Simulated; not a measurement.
# InLi2Au, PBE with spin-orbit coupling: a self-consistent calculation at fixed positions

Program: an electronic-structure code (development build), plane waves with its own PAW datasets. The cell matches entry 1510190 of the Crystallography Open Database, at 1.026 times its volume per atom.

## Input

Lengths are in Å, energies in eV and positions fractional. Keys for the starting density, mixing and convergence are left out.

```yaml
crystal:
  lattice:
    - [0.0, 3.26082082, 3.26082082]
    - [3.26082082, 0.0, 3.26082082]
    - [3.26082082, 3.26082082, 0.0]
  atoms:
    - { symbol: In, position: [0.0, 0.0, 0.0] }
    - { symbol: Li, position: [0.25, 0.25, 0.25] }
    - { symbol: Au, position: [0.75, 0.75, 0.75] }
    - { symbol: Li, position: [0.5, 0.5, 0.5] }
kpoints:
  mp_grid: { grid: [5, 5, 5], shift: [0.0, 0.0, 0.0] }
magnetization:
  noncollinear: true
  spin_orbit: true
scf:
  occupations: { method: gaussian, width: 0.2149 }
hamiltonian:
  pseudopotentials: { kind: paw_fr }
  xc: pbe
basis:
  ecutwfc: 420
```

## Result

- Free energy: -19197.9020 eV per cell, -4799.4755 eV per atom (its zero depends on the PAW datasets)
- Energy extrapolated to zero smearing: -19197.8868 eV per cell
- Valence electrons: 38
- k-points at the start of the run: 10
- Spin: spinor wavefunctions, with every site's spin moment under 0.01 μB

Electrons near each atom are the smooth valence density's integral over a sphere (radii in Å: In 1.40, Li 1.40, Au 1.40). The spheres may overlap, only waves up to 11 Å⁻¹ are summed, and the values aren't ionic charges.

| Atom | Electrons |
|---|---|
| In 1 | 11.54 |
| Li 2 | 2.69 |
| Au 3 | 17.86 |
| Li 4 | 2.72 |

Long-wave Fourier components of the smooth valence density, as its integral over the cell times exp(-iG·r), in electrons:

| h k l | d, Å | Re | Im |
|---|---|---|---|
| 0 1 0 | 3.765 | 6.86 | 11.8 |
| 1 0 0 | 3.765 | 6.86 | 11.8 |
| 1 1 1 | 3.765 | 6.86 | -11.8 |
| 0 0 1 | 3.765 | 6.86 | 11.8 |
| 1 1 0 | 3.261 | -4.42 | 0.00 |
| 0 1 1 | 3.261 | -4.42 | 0.00 |
| 1 0 1 | 3.261 | -4.42 | 0.00 |
| 1 -1 0 | 2.306 | 17.6 | 0.00 |
| 0 1 -1 | 2.306 | 17.6 | 0.00 |
| 1 0 -1 | 2.306 | 17.6 | 0.00 |
| 1 2 1 | 2.306 | 17.6 | 0.00 |
| 2 1 1 | 2.306 | 17.6 | 0.00 |
| 1 1 2 | 2.306 | 17.6 | 0.00 |
| 0 2 1 | 1.966 | 3.14 | -5.30 |

This state isn't known to be the ground state.
